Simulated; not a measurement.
# Fe20B10, r2SCAN: a self-consistent calculation at fixed positions

Program: an electronic-structure code (development build), plane waves with its own PAW datasets. The cell is a slab in vacuum. It was generated, and needn't be a real material.

## Input

Lengths are in Å, energies in eV and positions fractional. Keys for the starting density, mixing and convergence are left out.

```yaml
crystal:
  lattice:
    - [4.320567, 0.0, 0.0]
    - [-2.137587, -3.640755, 0.0]
    - [0.0, 0.0, 33.94395716]
  atoms:
    - { symbol: Fe, position: [0.139659, 0.139849, 0.25041276] }
    - { symbol: Fe, position: [0.711732, 0.746497, 0.35817244] }
    - { symbol: Fe, position: [0.212982, 0.25273, 0.46665609] }
    - { symbol: Fe, position: [0.753272, 0.788796, 0.57180076] }
    - { symbol: Fe, position: [0.256181, 0.33506, 0.67917473] }
    - { symbol: Fe, position: [0.348977, 0.00954, 0.321387] }
    - { symbol: Fe, position: [0.912693, 0.58065, 0.42586892] }
    - { symbol: Fe, position: [0.389686, 0.114358, 0.53802522] }
    - { symbol: Fe, position: [0.940466, 0.678394, 0.64289897] }
    - { symbol: Fe, position: [0.453797, 0.188565, 0.74895511] }
    - { symbol: Fe, position: [0.665321, 0.675471, 0.28410871] }
    - { symbol: Fe, position: [0.163602, 0.211782, 0.39702035] }
    - { symbol: Fe, position: [0.746544, 0.838978, 0.49675056] }
    - { symbol: Fe, position: [0.218216, 0.311872, 0.60323679] }
    - { symbol: Fe, position: [0.735157, 0.80752, 0.71244823] }
    - { symbol: Fe, position: [0.00758, 0.378069, 0.32023829] }
    - { symbol: Fe, position: [0.579539, 0.867012, 0.43253388] }
    - { symbol: Fe, position: [0.039613, 0.399597, 0.53281356] }
    - { symbol: Fe, position: [0.563548, 0.98556, 0.6422699] }
    - { symbol: Fe, position: [0.094602, 0.513374, 0.74958724] }
    - { symbol: B, position: [0.168683, 0.686244, 0.26838725] }
    - { symbol: B, position: [0.732806, 0.231156, 0.37978055] }
    - { symbol: B, position: [0.252617, 0.781619, 0.48048497] }
    - { symbol: B, position: [0.767201, 0.303471, 0.59175812] }
    - { symbol: B, position: [0.234865, 0.823664, 0.69690815] }
    - { symbol: B, position: [0.646158, 0.154915, 0.26811021] }
    - { symbol: B, position: [0.211778, 0.704569, 0.37496455] }
    - { symbol: B, position: [0.695653, 0.270824, 0.47887709] }
    - { symbol: B, position: [0.246878, 0.81497, 0.58742502] }
    - { symbol: B, position: [0.740444, 0.355638, 0.6914294] }
kpoints:
  mp_grid: { grid: [5, 5, 1], shift: [0.5, 0.0, 0.0] }
magnetization:
  spin_polarized: false
scf:
  occupations: { method: methfessel_paxton, width: 0.0104 }
  lower_state_search: "off"
hamiltonian:
  pseudopotentials: { kind: paw }
  xc: r2scan
efield:
  axis: 3
  dipole_correction: true
  amplitude: -0.096
basis:
  ecutwfc: 500
```

## Result

- Free energy: -91264.2630 eV per cell, -3042.1421 eV per atom (its zero depends on the PAW datasets)
- Energy extrapolated to zero smearing: -91264.2630 eV per cell
- Valence electrons: 350
- k-points at the start of the run: 13
- Spin: not polarised

Electrons near each atom are the smooth valence density's integral over a sphere (radii in Å: Fe 1.40, B 1.15). The spheres may overlap, only waves up to 11 Å⁻¹ are summed, and the values aren't ionic charges.

| Atom | Electrons |
|---|---|
| Fe 1 | 15.83 |
| Fe 2 | 16.13 |
| Fe 3 | 16.51 |
| Fe 4 | 16.20 |
| Fe 5 | 16.22 |
| Fe 6 | 16.19 |
| Fe 7 | 16.47 |
| Fe 8 | 16.22 |
| Fe 9 | 16.34 |
| Fe 10 | 15.70 |
| Fe 11 | 16.11 |
| Fe 12 | 16.32 |
| Fe 13 | 16.49 |
| Fe 14 | 16.33 |
| Fe 15 | 16.12 |
| Fe 16 | 16.20 |
| Fe 17 | 16.42 |
| Fe 18 | 16.17 |
| Fe 19 | 16.27 |
| Fe 20 | 15.67 |
| B 21 | 2.91 |
| B 22 | 3.08 |
| B 23 | 3.09 |
| B 24 | 3.11 |
| B 25 | 3.07 |
| B 26 | 2.85 |
| B 27 | 3.06 |
| B 28 | 3.09 |
| B 29 | 3.10 |
| B 30 | 3.11 |

Long-wave Fourier components of the smooth valence density, as its integral over the cell times exp(-iG·r), in electrons:

| h k l | d, Å | Re | Im |
|---|---|---|---|
| 0 0 1 | 33.944 | -207 | 8.58 |
| 0 0 2 | 16.972 | -20.8 | 1.28 |
| 0 0 3 | 11.315 | 61.5 | -8.68 |
| 0 0 4 | 8.486 | 24.1 | -1.33 |
| 0 0 5 | 6.789 | -34.0 | 4.64 |
| 0 0 6 | 5.657 | -21.9 | 9.95 |
| 0 0 7 | 4.849 | 22.7 | -11.3 |
| 0 0 8 | 4.243 | 9.45 | -15.3 |
| 0 0 9 | 3.772 | 6.62 | 34.6 |
| 1 0 0 | 3.726 | 14.7 | -7.44 |
| 1 -1 0 | 3.705 | 42.5 | 18.4 |
| 1 0 1 | 3.704 | -6.30 | -12.7 |
| 1 0 -1 | 3.704 | -14.5 | 7.38 |
| 1 -1 1 | 3.684 | -24.1 | -33.6 |

This state isn't known to be the ground state.
